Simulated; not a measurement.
# NbLaF2, PBEsol with spin-orbit coupling: a self-consistent calculation at fixed positions

Program: an electronic-structure code (development build), plane waves with its own PAW datasets. The cell is a known structure type with other elements put in, then strained and with its atoms displaced. It was generated, and needn't be a real material.

## Input

Lengths are in Å, energies in eV and positions fractional. Keys for the starting density, mixing and convergence are left out.

```yaml
crystal:
  lattice:
    - [3.410043, 0.014209, -0.069236]
    - [-1.692716, 2.915558, 0.029617]
    - [-1.817622, 0.957384, 5.74507]
  atoms:
    - { symbol: Nb, position: [0.036692, 0.005813, 0.984441], spin: 1, spin_axis: [-0.29791, 0.15691, 0.94161] }
    - { symbol: La, position: [0.465506, 0.466182, 0.488917] }
    - { symbol: F, position: [0.286621, 0.797903, 0.713198] }
    - { symbol: F, position: [0.751065, 0.254066, 0.279157] }
kpoints:
  mp_grid: { grid: [6, 6, 3], shift: [0.5, 0.0, 0.5] }
magnetization:
  noncollinear: true
  spin_orbit: true
scf:
  occupations: { method: gaussian, width: 0.0326 }
hamiltonian:
  pseudopotentials: { kind: paw_fr }
  xc: pbesol
basis:
  ecutwfc: 420
```

## Result

- Free energy: -12262.4178 eV per cell, -3065.6045 eV per atom (its zero depends on the PAW datasets)
- Energy extrapolated to zero smearing: -12262.4169 eV per cell
- Valence electrons: 38
- k-points at the start of the run: 108
- Spin: spinor wavefunctions
- Total spin moment of the cell: about (0.0, 0.0, 0.0) μB

Electrons near each atom are the smooth valence density's integral over a sphere (radii in Å: Nb 1.40, La 1.40, F 0.96). The spheres may overlap, only waves up to 11 Å⁻¹ are summed, and the values aren't ionic charges. The spin moments are the program's own, under a smooth weight round each atom that overlaps its neighbours', so an atom can show some of a neighbour's spin and they needn't add up to the total.

| Atom | Electrons | Spin moment (x, y, z), μB |
|---|---|---|
| Nb 1 | 11.13 | 0.00, 0.00, 0.01 |
| La 2 | 8.69 | 0.00, 0.00, 0.00 |
| F 3 | 6.79 | 0.00, 0.00, 0.00 |
| F 4 | 6.80 | 0.00, 0.00, 0.00 |

Long-wave Fourier components of the smooth valence density, as its integral over the cell times exp(-iG·r), in electrons:

| h k l | d, Å | Re | Im |
|---|---|---|---|
| 0 0 1 | 5.709 | -0.11 | 0.40 |
| 1 -1 -1 | 2.908 | 4.20 | -1.59 |
| 1 0 0 | 2.894 | 1.43 | -2.16 |
| 0 1 0 | 2.882 | 4.11 | -1.31 |
| 0 0 2 | 2.854 | 0.43 | 1.29 |
| 1 0 -1 | 2.825 | -0.14 | -0.10 |
| 0 1 1 | 2.763 | -0.62 | 2.78 |
| 1 -1 0 | 2.747 | -0.76 | -1.60 |
| 1 -1 -2 | 2.459 | 16.1 | -2.37 |
| 0 1 -1 | 2.417 | 16.1 | -1.94 |
| 1 0 1 | 2.391 | 16.6 | -0.83 |
| 1 0 -2 | 2.279 | 6.54 | -2.86 |
| 0 1 2 | 2.220 | 4.95 | -0.27 |
| 1 -1 1 | 2.192 | 4.50 | -0.41 |

This state isn't known to be the ground state.
